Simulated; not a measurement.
# Ce8Zn8, PBE: a self-consistent calculation at fixed positions

Program: an electronic-structure code (development build), plane waves with its own PAW datasets. The cell is disordered. It was generated, and needn't be a real material.

## Input

Lengths are in Å, energies in eV and positions fractional. Keys for the starting density, mixing and convergence are left out.

```yaml
crystal:
  lattice:
    - [7.935232, -1.78848, -0.114302]
    - [0.314331, 7.928754, 0.459738]
    - [0.726335, 1.597988, 5.829484]
  atoms:
    - { symbol: Ce, position: [0.588543, 0.25501, 0.840761] }
    - { symbol: Ce, position: [0.141289, 0.216527, 0.688596] }
    - { symbol: Ce, position: [0.343431, 0.875008, 0.133501] }
    - { symbol: Ce, position: [0.803641, 0.703306, 0.460233] }
    - { symbol: Ce, position: [0.683546, 0.345708, 0.298202] }
    - { symbol: Ce, position: [0.122671, 0.799663, 0.727981] }
    - { symbol: Ce, position: [0.406815, 0.592792, 0.626868] }
    - { symbol: Ce, position: [0.784096, 0.91533, 0.889904] }
    - { symbol: Zn, position: [0.348959, 0.274523, 0.17177] }
    - { symbol: Zn, position: [0.250036, 0.499915, 0.271359] }
    - { symbol: Zn, position: [0.129, 0.435254, 0.963149] }
    - { symbol: Zn, position: [0.048172, 0.996583, 0.177777] }
    - { symbol: Zn, position: [0.995318, 0.579084, 0.180073] }
    - { symbol: Zn, position: [0.600673, 0.95139, 0.470664] }
    - { symbol: Zn, position: [0.886298, 0.21199, 0.039807] }
    - { symbol: Zn, position: [0.514952, 0.617131, 0.06084] }
kpoints:
  mp_grid: { grid: [3, 3, 3], shift: [0.0, 0.0, 0.5] }
magnetization:
  spin_polarized: false
scf:
  occupations: { method: fermi_dirac }
  lower_state_search: "off"
hamiltonian:
  pseudopotentials: { kind: paw }
  xc: pbe
basis:
  ecutwfc: 420
```

## Result

- Free energy: -79151.9766 eV per cell, -4946.9985 eV per atom (its zero depends on the PAW datasets)
- Energy extrapolated to zero smearing: -79151.2160 eV per cell
- Valence electrons: 192
- k-points at the start of the run: 14
- Spin: not polarised

Electrons near each atom are the smooth valence density's integral over a sphere (radii in Å: Ce 1.40, Zn 1.40). The spheres may overlap, only waves up to 11 Å⁻¹ are summed, and the values aren't ionic charges.

| Atom | Electrons |
|---|---|
| Ce 1 | 9.58 |
| Ce 2 | 9.49 |
| Ce 3 | 9.52 |
| Ce 4 | 9.52 |
| Ce 5 | 9.52 |
| Ce 6 | 9.55 |
| Ce 7 | 9.59 |
| Ce 8 | 9.50 |
| Zn 9 | 11.48 |
| Zn 10 | 11.89 |
| Zn 11 | 11.80 |
| Zn 12 | 11.50 |
| Zn 13 | 11.61 |
| Zn 14 | 11.32 |
| Zn 15 | 11.64 |
| Zn 16 | 11.57 |

Long-wave Fourier components of the smooth valence density, as its integral over the cell times exp(-iG·r), in electrons:

| h k l | d, Å | Re | Im |
|---|---|---|---|
| 1 0 0 | 7.950 | 3.68 | -11.4 |
| 0 1 0 | 7.362 | -13.2 | -1.12 |
| 1 -1 0 | 6.065 | 7.13 | 20.2 |
| 0 0 1 | 5.728 | 28.7 | -26.1 |
| 0 1 1 | 5.506 | -7.41 | -4.27 |
| 1 1 0 | 4.917 | 3.17 | 16.1 |
| 1 0 1 | 4.914 | 8.76 | -10.1 |
| 1 -1 -1 | 4.632 | 3.92 | 6.21 |
| 1 1 1 | 4.428 | 12.4 | 0.66 |
| 1 0 -1 | 4.420 | 19.5 | -7.47 |
| 2 0 0 | 3.975 | 4.10 | -11.8 |
| 0 1 -1 | 3.926 | -5.17 | -27.0 |
| 2 -1 0 | 3.847 | 5.20 | -11.4 |
| 1 -1 1 | 3.815 | -5.11 | 9.85 |

This state isn't known to be the ground state.
